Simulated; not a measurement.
# Ho4Tl4, a composed functional: a self-consistent calculation at fixed positions

Program: an electronic-structure code (development build), plane waves with its own PAW datasets. The cell is strained, with displaced atoms. It was generated, and needn't be a real material.

## Input

Lengths are in Å, energies in eV and positions fractional. Keys for the starting density, mixing and convergence are left out.

```yaml
crystal:
  lattice:
    - [7.670358, 0.051843, 0.028837]
    - [0.051843, 7.743591, 0.321791]
    - [0.014418, 0.160895, 3.761215]
  atoms:
    - { symbol: Ho, position: [0.022869, 0.999553, 0.080857] }
    - { symbol: Ho, position: [0.036562, 0.547329, 0.964313] }
    - { symbol: Ho, position: [0.487017, 0.987049, 0.918275] }
    - { symbol: Ho, position: [0.497633, 0.529117, 0.016083] }
    - { symbol: Tl, position: [0.279923, 0.261828, 0.661481] }
    - { symbol: Tl, position: [0.242937, 0.789468, 0.590778] }
    - { symbol: Tl, position: [0.747057, 0.21527, 0.577503] }
    - { symbol: Tl, position: [0.747151, 0.775428, 0.513203] }
kpoints:
  mp_grid: { grid: [3, 3, 5], shift: [0.5, 0.5, 0.0] }
magnetization:
  spin_polarized: false
scf:
  occupations: { method: fermi_dirac, width: 0.0255 }
  lower_state_search: "off"
hamiltonian:
  pseudopotentials: { kind: paw }
  xc:
    exchange: { pbe: { weight: 1.0, kappa: 0.949, mu: 0.2058 } }
    correlation: { pbe: { weight: 1.0, beta: 0.0726 } }
basis:
  ecutwfc: 420
```

## Result

- Free energy: -90884.2160 eV per cell, -11360.5270 eV per atom (its zero depends on the PAW datasets)
- Energy extrapolated to zero smearing: -90884.0129 eV per cell
- Valence electrons: 136
- k-points at the start of the run: 23
- Spin: not polarised

Electrons near each atom are the smooth valence density's integral over a sphere (radii in Å: Ho 1.40, Tl 1.40). The spheres may overlap, only waves up to 11 Å⁻¹ are summed, and the values aren't ionic charges.

| Atom | Electrons |
|---|---|
| Ho 1 | 18.99 |
| Ho 2 | 18.97 |
| Ho 3 | 19.11 |
| Ho 4 | 18.93 |
| Tl 5 | 11.44 |
| Tl 6 | 11.59 |
| Tl 7 | 11.34 |
| Tl 8 | 11.41 |

Long-wave Fourier components of the smooth valence density, as its integral over the cell times exp(-iG·r), in electrons:

| h k l | d, Å | Re | Im |
|---|---|---|---|
| 0 1 0 | 7.722 | 7.55 | 10.6 |
| 1 0 0 | 7.670 | -2.74 | -8.85 |
| 1 1 0 | 5.478 | 2.19 | 5.20 |
| 1 -1 0 | 5.407 | -0.11 | -0.61 |
| 0 2 0 | 3.861 | 26.4 | -7.31 |
| 2 0 0 | 3.835 | 26.1 | -6.59 |
| 0 0 1 | 3.751 | 29.7 | 18.6 |
| 0 1 1 | 3.492 | -2.30 | 4.59 |
| 1 2 0 | 3.467 | 3.64 | -11.6 |
| 2 1 0 | 3.453 | 2.46 | 11.0 |
| 1 -2 0 | 3.431 | -4.38 | -1.28 |
| 2 -1 0 | 3.417 | -8.02 | -3.86 |
| 1 0 1 | 3.379 | 6.75 | -21.2 |
| 1 0 -1 | 3.361 | -6.70 | 0.32 |

This state isn't known to be the ground state.
